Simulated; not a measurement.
# MnAgF3, PBE0: a self-consistent calculation at fixed positions

Program: an electronic-structure code (development build), plane waves with its own PAW datasets. The cell is a known structure type with other elements put in, then strained and with its atoms displaced. It was generated, and needn't be a real material.

## Input

Lengths are in Å, energies in eV and positions fractional. Keys for the starting density, mixing and convergence are left out.

```yaml
crystal:
  lattice:
    - [3.895804, 0.008591, 0.042259]
    - [0.008591, 3.862712, -0.005074]
    - [0.042259, -0.005074, 3.907857]
  atoms:
    - { symbol: Mn, position: [0.503168, 0.505526, 0.487196], spin: 4.5 }
    - { symbol: Ag, position: [0.00378, 0.001742, 0.010512] }
    - { symbol: F, position: [0.493388, 0.478617, 0.997819] }
    - { symbol: F, position: [0.996127, 0.48509, 0.498938] }
    - { symbol: F, position: [0.49326, 0.009421, 0.512201] }
kpoints:
  mp_grid: { grid: [5, 5, 5], shift: [0, 0, 0] }
magnetization:
  spin_polarized: true
scf:
  occupations: { method: gaussian, width: 0.1286 }
hamiltonian:
  pseudopotentials: { kind: paw }
  xc: pbe0
basis:
  ecutwfc: 420
```

## Result

- Free energy: -13917.2920 eV per cell, -2783.4584 eV per atom (its zero depends on the PAW datasets)
- Energy extrapolated to zero smearing: -13917.2918 eV per cell
- Valence electrons: 55
- k-points at the start of the run: 63
- Spin: collinear
- Total spin moment of the cell: about 5.0 μB

Electrons near each atom are the smooth valence density's integral over a sphere (radii in Å: Mn 1.40, Ag 1.40, F 0.96). The spheres may overlap, only waves up to 11 Å⁻¹ are summed, and the values aren't ionic charges. The spin moments are the program's own, from other spheres that don't overlap.

| Atom | Electrons | Spin moment, μB |
|---|---|---|
| Mn 1 | 15.20 | 4.02 |
| Ag 2 | 17.73 | 0.00 |
| F 3 | 6.82 | 0.09 |
| F 4 | 6.82 | 0.09 |
| F 5 | 6.82 | 0.09 |

Long-wave Fourier components of the smooth valence density, as its integral over the cell times exp(-iG·r), in electrons:

| h k l | d, Å | Re | Im |
|---|---|---|---|
| 0 0 1 | 3.907 | -3.15 | -1.40 |
| 1 0 0 | 3.895 | -3.16 | -0.48 |
| 0 1 0 | 3.863 | -3.10 | -1.51 |
| 1 0 1 | 2.789 | 16.6 | -1.12 |
| 0 1 -1 | 2.751 | 16.5 | -0.75 |
| 1 1 0 | 2.749 | 16.5 | -0.56 |
| 0 1 1 | 2.743 | 16.5 | 0.00 |
| 1 -1 0 | 2.737 | 16.5 | -0.66 |
| 1 0 -1 | 2.729 | 16.3 | -0.10 |
| 1 1 1 | 2.263 | 14.8 | -0.22 |
| 1 -1 1 | 2.260 | 15.0 | -2.13 |
| 1 1 -1 | 2.234 | 14.8 | 2.95 |
| 1 -1 -1 | 2.224 | 14.6 | 1.05 |
| 0 0 2 | 1.954 | 27.3 | -0.32 |

This state isn't known to be the ground state.
